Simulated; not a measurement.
# TlSe2Nb2, r2SCAN with spin-orbit coupling: a self-consistent calculation at fixed positions

Program: an electronic-structure code (development build), plane waves with its own PAW datasets. The cell is a known structure type with other elements put in, at an estimated volume. It was generated, and needn't be a real material.

## Input

Lengths are in Å, energies in eV and positions fractional. Keys for the starting density, mixing and convergence are left out.

```yaml
crystal:
  lattice:
    - [0.0, 3.931323, 0.0]
    - [3.931323, 0.0, 0.0]
    - [1.965661, 1.965661, -6.895309]
  atoms:
    - { symbol: Tl, position: [0.0, 0.0, 0.0] }
    - { symbol: Se, position: [0.3537, 0.3537, 0.2926] }
    - { symbol: Se, position: [0.6463, 0.6463, 0.7074] }
    - { symbol: Nb, position: [0.75, 0.25, 0.5], spin: 1, spin_axis: [0.26439, 0.26439, -0.92746] }
    - { symbol: Nb, position: [0.25, 0.75, 0.5], spin: 1, spin_axis: [0.26439, 0.26439, -0.92746] }
kpoints:
  mp_grid: { grid: [5, 5, 3], shift: [0.5, 0.5, 0.5] }
magnetization:
  noncollinear: true
  spin_orbit: true
scf:
  occupations: { method: fermi_dirac }
hamiltonian:
  pseudopotentials: { kind: paw_fr }
  xc: r2scan
basis:
  ecutwfc: 500
```

## Result

- Free energy: -31492.5616 eV per cell, -6298.5123 eV per atom (its zero depends on the PAW datasets)
- Energy extrapolated to zero smearing: -31492.5310 eV per cell
- Valence electrons: 71
- k-points at the start of the run: 24
- Spin: spinor wavefunctions, with every site's spin moment under 0.01 μB

Electrons near each atom are the smooth valence density's integral over a sphere (radii in Å: Tl 1.40, Se 1.40, Nb 1.40). The spheres may overlap, only waves up to 11 Å⁻¹ are summed, and the values aren't ionic charges.

| Atom | Electrons |
|---|---|
| Tl 1 | 11.16 |
| Se 2 | 15.64 |
| Se 3 | 15.64 |
| Nb 4 | 11.94 |
| Nb 5 | 11.94 |

Long-wave Fourier components of the smooth valence density, as its integral over the cell times exp(-iG·r), in electrons:

| h k l | d, Å | Re | Im |
|---|---|---|---|
| 0 0 1 | 6.895 | -19.2 | 0.00 |
| 0 1 0 | 3.781 | -6.54 | 0.00 |
| 1 0 0 | 3.781 | -6.54 | 0.00 |
| 0 1 1 | 3.781 | -6.54 | 0.00 |
| 1 0 1 | 3.781 | -6.54 | 0.00 |
| 0 0 2 | 3.448 | 3.38 | 0.00 |
| 0 1 -1 | 2.988 | 27.0 | 0.00 |
| 1 0 -1 | 2.988 | 27.0 | 0.00 |
| 0 1 2 | 2.988 | 27.0 | 0.00 |
| 1 0 2 | 2.988 | 27.0 | 0.00 |
| 1 -1 0 | 2.780 | 14.8 | 0.00 |
| 1 1 1 | 2.780 | 14.8 | 0.00 |
| 1 1 0 | 2.578 | 11.9 | 0.00 |
| 1 -1 1 | 2.578 | 11.9 | 0.00 |

This state isn't known to be the ground state.
